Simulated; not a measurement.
# Se8Ta6, a composed functional: a self-consistent calculation at fixed positions

Program: an electronic-structure code (development build), plane waves with its own PAW datasets. The cell is a known structure type with other elements put in, at an estimated volume. It was generated, and needn't be a real material.

## Input

Lengths are in Å, energies in eV and positions fractional. Keys for the starting density, mixing and convergence are left out.

```yaml
crystal:
  lattice:
    - [10.015165, 0.0, 0.0]
    - [-5.007583, 8.67339, 0.0]
    - [0.0, 0.0, 3.422669]
  atoms:
    - { symbol: Se, position: [0.3389, 0.2731, 0.25] }
    - { symbol: Se, position: [0.0658, 0.3389, 0.75] }
    - { symbol: Se, position: [0.7269, 0.0658, 0.25] }
    - { symbol: Se, position: [0.6611, 0.7269, 0.75] }
    - { symbol: Se, position: [0.9342, 0.6611, 0.25] }
    - { symbol: Se, position: [0.2731, 0.9342, 0.75] }
    - { symbol: Ta, position: [0.4886, 0.1039, 0.25] }
    - { symbol: Ta, position: [0.3847, 0.4886, 0.75] }
    - { symbol: Ta, position: [0.8961, 0.3847, 0.25] }
    - { symbol: Ta, position: [0.5114, 0.8961, 0.75] }
    - { symbol: Ta, position: [0.6153, 0.5114, 0.25] }
    - { symbol: Ta, position: [0.1039, 0.6153, 0.75] }
    - { symbol: Se, position: [0.6667, 0.3333, 0.75] }
    - { symbol: Se, position: [0.3334, 0.6667, 0.25] }
kpoints:
  mp_grid: { grid: [2, 2, 5], shift: [0.0, 0.0, 0.0] }
magnetization:
  spin_polarized: false
scf:
  occupations: { method: fermi_dirac }
  lower_state_search: "off"
hamiltonian:
  pseudopotentials: { kind: paw }
  xc: { exchange: r2scan, correlation: pbe }
basis:
  ecutwfc: 500
```

## Result

- Free energy: -103486.7346 eV per cell, -7391.9096 eV per atom (its zero depends on the PAW datasets)
- Energy extrapolated to zero smearing: -103486.6464 eV per cell
- Valence electrons: 206
- k-points at the start of the run: 12
- Spin: not polarised

Electrons near each atom are the smooth valence density's integral over a sphere (radii in Å: Se 1.40, Ta 1.40). The spheres may overlap, only waves up to 11 Å⁻¹ are summed, and the values aren't ionic charges.

| Atom | Electrons |
|---|---|
| Se 1 | 15.27 |
| Se 2 | 15.27 |
| Se 3 | 15.27 |
| Se 4 | 15.27 |
| Se 5 | 15.27 |
| Se 6 | 15.27 |
| Ta 7 | 11.32 |
| Ta 8 | 11.32 |
| Ta 9 | 11.32 |
| Ta 10 | 11.32 |
| Ta 11 | 11.32 |
| Ta 12 | 11.32 |
| Se 13 | 15.43 |
| Se 14 | 15.43 |

Long-wave Fourier components of the smooth valence density, as its integral over the cell times exp(-iG·r), in electrons:

| h k l | d, Å | Re | Im |
|---|---|---|---|
| 0 1 0 | 8.673 | -30.3 | 0.00 |
| 1 -1 0 | 8.673 | -30.3 | 0.00 |
| 1 0 0 | 8.673 | -30.3 | 0.00 |
| 1 -2 0 | 5.008 | -15.6 | -0.01 |
| 1 1 0 | 5.008 | -15.6 | -0.01 |
| 2 -1 0 | 5.008 | -15.6 | -0.02 |
| 0 2 0 | 4.337 | -6.45 | 0.00 |
| 2 -2 0 | 4.337 | -6.43 | 0.01 |
| 2 0 0 | 4.337 | -6.43 | 0.01 |
| 1 -3 0 | 3.278 | -17.2 | 0.00 |
| 1 2 0 | 3.278 | -2.05 | 0.00 |
| 2 -3 0 | 3.278 | -2.07 | 0.01 |
| 2 1 0 | 3.278 | -17.2 | 0.01 |
| 3 -2 0 | 3.278 | -17.2 | 0.01 |

This state isn't known to be the ground state.
